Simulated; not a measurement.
# ZrO, a composed functional: a self-consistent calculation at fixed positions

Program: an electronic-structure code (development build), plane waves with its own PAW datasets. The cell is a known structure type with other elements put in, then strained and with its atoms displaced. It was generated, and needn't be a real material.

## Input

Lengths are in Å, energies in eV and positions fractional. Keys for the starting density, mixing and convergence are left out.

```yaml
crystal:
  lattice:
    - [-0.023241, 2.217819, 2.376228]
    - [2.161213, 0.027864, 2.325122]
    - [2.247317, 2.252818, -0.05824]
  atoms:
    - { symbol: Zr, position: [0.972553, 0.031677, 0.966751] }
    - { symbol: O, position: [0.490283, 0.461939, 0.493419] }
kpoints:
  mp_grid: { grid: [7, 7, 7], shift: [0.0, 0.5, 0.0] }
magnetization:
  spin_polarized: false
scf:
  occupations: { method: fermi_dirac }
  lower_state_search: "off"
hamiltonian:
  pseudopotentials: { kind: paw }
  xc:
    exchange: { pbe: { weight: 1.0, kappa: 0.986, mu: 0.2676 } }
    correlation: pbe
basis:
  ecutwfc: 420
```

## Result

- Free energy: -4790.5074 eV per cell, -2395.2537 eV per atom (its zero depends on the PAW datasets)
- Energy extrapolated to zero smearing: -4790.4902 eV per cell
- Valence electrons: 18
- k-points at the start of the run: 172
- Spin: not polarised

Electrons near each atom are the smooth valence density's integral over a sphere (radii in Å: Zr 1.40, O 0.95). The spheres may overlap, only waves up to 11 Å⁻¹ are summed, and the values aren't ionic charges.

| Atom | Electrons |
|---|---|
| Zr 1 | 10.47 |
| O 2 | 5.81 |

Long-wave Fourier components of the smooth valence density, as its integral over the cell times exp(-iG·r), in electrons:

| h k l | d, Å | Re | Im |
|---|---|---|---|
| 0 0 1 | 2.688 | 1.02 | 0.93 |
| 1 0 0 | 2.631 | 0.96 | 0.63 |
| 1 1 1 | 2.601 | 1.12 | -0.45 |
| 0 1 0 | 2.555 | 0.90 | -1.92 |
| 1 1 0 | 2.378 | 7.90 | 0.97 |
| 1 0 1 | 2.221 | 7.00 | 1.78 |
| 0 1 1 | 2.213 | 7.12 | 0.99 |
| 1 0 -1 | 1.660 | 4.27 | -0.03 |
| 0 1 -1 | 1.625 | 3.85 | -0.29 |
| 2 1 1 | 1.621 | 3.73 | 1.49 |
| 1 1 2 | 1.590 | 3.52 | 1.43 |
| 1 2 1 | 1.583 | 3.43 | 1.12 |
| 1 -1 0 | 1.546 | 3.37 | 0.19 |
| 1 1 -1 | 1.439 | -0.46 | -0.68 |

This state isn't known to be the ground state.
